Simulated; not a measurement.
# Tl2Bi2S4, PBE: a self-consistent calculation at fixed positions

Program: an electronic-structure code (development build), plane waves with its own PAW datasets. The cell is strained, with displaced atoms. It was generated, and needn't be a real material.

## Input

Lengths are in Å, energies in eV and positions fractional. Keys for the starting density, mixing and convergence are left out.

```yaml
crystal:
  lattice:
    - [6.062766, 3.499414, 0.001412]
    - [-2.020451, 3.498598, -0.000484]
    - [2.022606, 1.166451, 7.178169]
  atoms:
    - { symbol: Tl, position: [0.012144, 0.511133, 0.49891] }
    - { symbol: Tl, position: [0.479258, 0.999827, 0.532504] }
    - { symbol: Bi, position: [0.981177, 0.934547, 0.028392] }
    - { symbol: Bi, position: [0.50921, 0.487415, 0.004875] }
    - { symbol: S, position: [0.223174, 0.438567, 0.816168] }
    - { symbol: S, position: [0.755693, 0.988586, 0.828708] }
    - { symbol: S, position: [0.238246, 0.003092, 0.233291] }
    - { symbol: S, position: [0.776006, 0.502752, 0.189984] }
kpoints:
  mp_grid: { grid: [3, 5, 3], shift: [0.5, 0.5, 0.0] }
magnetization:
  spin_polarized: false
scf:
  occupations: { method: fermi_dirac }
  lower_state_search: "off"
hamiltonian:
  pseudopotentials: { kind: paw }
  xc: pbe
basis:
  ecutwfc: 420
```

## Result

- Free energy: -51291.3220 eV per cell, -6411.4152 eV per atom (its zero depends on the PAW datasets)
- Energy extrapolated to zero smearing: -51291.3209 eV per cell
- Valence electrons: 80
- k-points at the start of the run: 23
- Spin: not polarised

Electrons near each atom are the smooth valence density's integral over a sphere (radii in Å: Tl 1.40, Bi 1.40, S 1.32). The spheres may overlap, only waves up to 11 Å⁻¹ are summed, and the values aren't ionic charges.

| Atom | Electrons |
|---|---|
| Tl 1 | 11.19 |
| Tl 2 | 11.17 |
| Bi 3 | 12.92 |
| Bi 4 | 12.69 |
| S 5 | 5.29 |
| S 6 | 5.38 |
| S 7 | 5.28 |
| S 8 | 5.50 |

Long-wave Fourier components of the smooth valence density, as its integral over the cell times exp(-iG·r), in electrons:

| h k l | d, Å | Re | Im |
|---|---|---|---|
| 0 0 1 | 7.178 | 10.4 | -1.16 |
| 1 0 0 | 6.657 | 2.29 | -0.09 |
| 1 0 1 | 5.870 | 0.53 | 1.73 |
| 1 0 -1 | 4.266 | -0.09 | 8.57 |
| 0 1 0 | 4.040 | -0.51 | 2.68 |
| 1 0 2 | 3.669 | 0.28 | 2.07 |
| 0 0 2 | 3.589 | 23.5 | -4.60 |
| 0 1 -1 | 3.521 | -2.81 | 1.53 |
| 0 1 1 | 3.520 | 0.33 | 2.23 |
| 2 0 1 | 3.455 | -0.98 | 0.32 |
| 1 -1 0 | 3.454 | 2.56 | -4.78 |
| 1 1 0 | 3.454 | -1.29 | 4.32 |
| 1 -1 1 | 3.329 | 20.4 | -3.68 |
| 2 0 0 | 3.328 | 19.9 | 1.57 |

This state isn't known to be the ground state.
